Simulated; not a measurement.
# BPrPd3, PBE: a self-consistent calculation at fixed positions

Program: an electronic-structure code (development build), plane waves with its own PAW datasets. The cell is strained, with displaced atoms. It was generated, and needn't be a real material.

## Input

Lengths are in Å, energies in eV and positions fractional. Keys for the starting density, mixing and convergence are left out.

```yaml
crystal:
  lattice:
    - [4.219129, 0.061715, -0.037396]
    - [0.061715, 4.262038, 0.046608]
    - [-0.037396, 0.046608, 4.244551]
  atoms:
    - { symbol: B, position: [0.468589, 0.504426, 0.477561] }
    - { symbol: Pr, position: [0.986705, 0.009285, 0.015693] }
    - { symbol: Pd, position: [0.985713, 0.520621, 0.519023] }
    - { symbol: Pd, position: [0.495814, 0.006101, 0.491598] }
    - { symbol: Pd, position: [0.500042, 0.495584, 0.006244] }
kpoints:
  mp_grid: { grid: [4, 4, 4], shift: [0.5, 0.0, 0.0] }
magnetization:
  spin_polarized: false
scf:
  occupations: { method: fermi_dirac }
  lower_state_search: "off"
hamiltonian:
  pseudopotentials: { kind: paw }
  xc: pbe
basis:
  ecutwfc: 420
```

## Result

- Free energy: -28010.7425 eV per cell, -5602.1485 eV per atom (its zero depends on the PAW datasets)
- Energy extrapolated to zero smearing: -28010.4980 eV per cell
- Valence electrons: 70
- k-points at the start of the run: 32
- Spin: not polarised

Electrons near each atom are the smooth valence density's integral over a sphere (radii in Å: B 1.15, Pr 1.40, Pd 1.40). The spheres may overlap, only waves up to 11 Å⁻¹ are summed, and the values aren't ionic charges.

| Atom | Electrons |
|---|---|
| B 1 | 3.26 |
| Pr 2 | 10.53 |
| Pd 3 | 17.59 |
| Pd 4 | 17.57 |
| Pd 5 | 17.60 |

Long-wave Fourier components of the smooth valence density, as its integral over the cell times exp(-iG·r), in electrons:

| h k l | d, Å | Re | Im |
|---|---|---|---|
| 0 1 0 | 4.260 | -8.03 | 0.48 |
| 0 0 1 | 4.243 | -8.04 | -0.72 |
| 1 0 0 | 4.217 | -8.17 | 1.19 |
| 1 1 0 | 3.042 | -4.72 | 1.34 |
| 0 1 1 | 3.040 | -5.15 | -3.66 |
| 1 0 -1 | 3.019 | -4.55 | -2.11 |
| 0 1 -1 | 2.973 | -4.68 | 0.14 |
| 1 0 1 | 2.964 | -4.83 | 2.12 |
| 1 -1 0 | 2.954 | -4.53 | -2.49 |
| 1 1 1 | 2.476 | 32.2 | -1.88 |
| 1 1 -1 | 2.469 | 32.0 | 1.27 |
| 1 -1 -1 | 2.457 | 31.3 | 4.30 |
| 1 -1 1 | 2.393 | 30.9 | 1.22 |
| 0 2 0 | 2.130 | 27.3 | -2.60 |

This state isn't known to be the ground state.
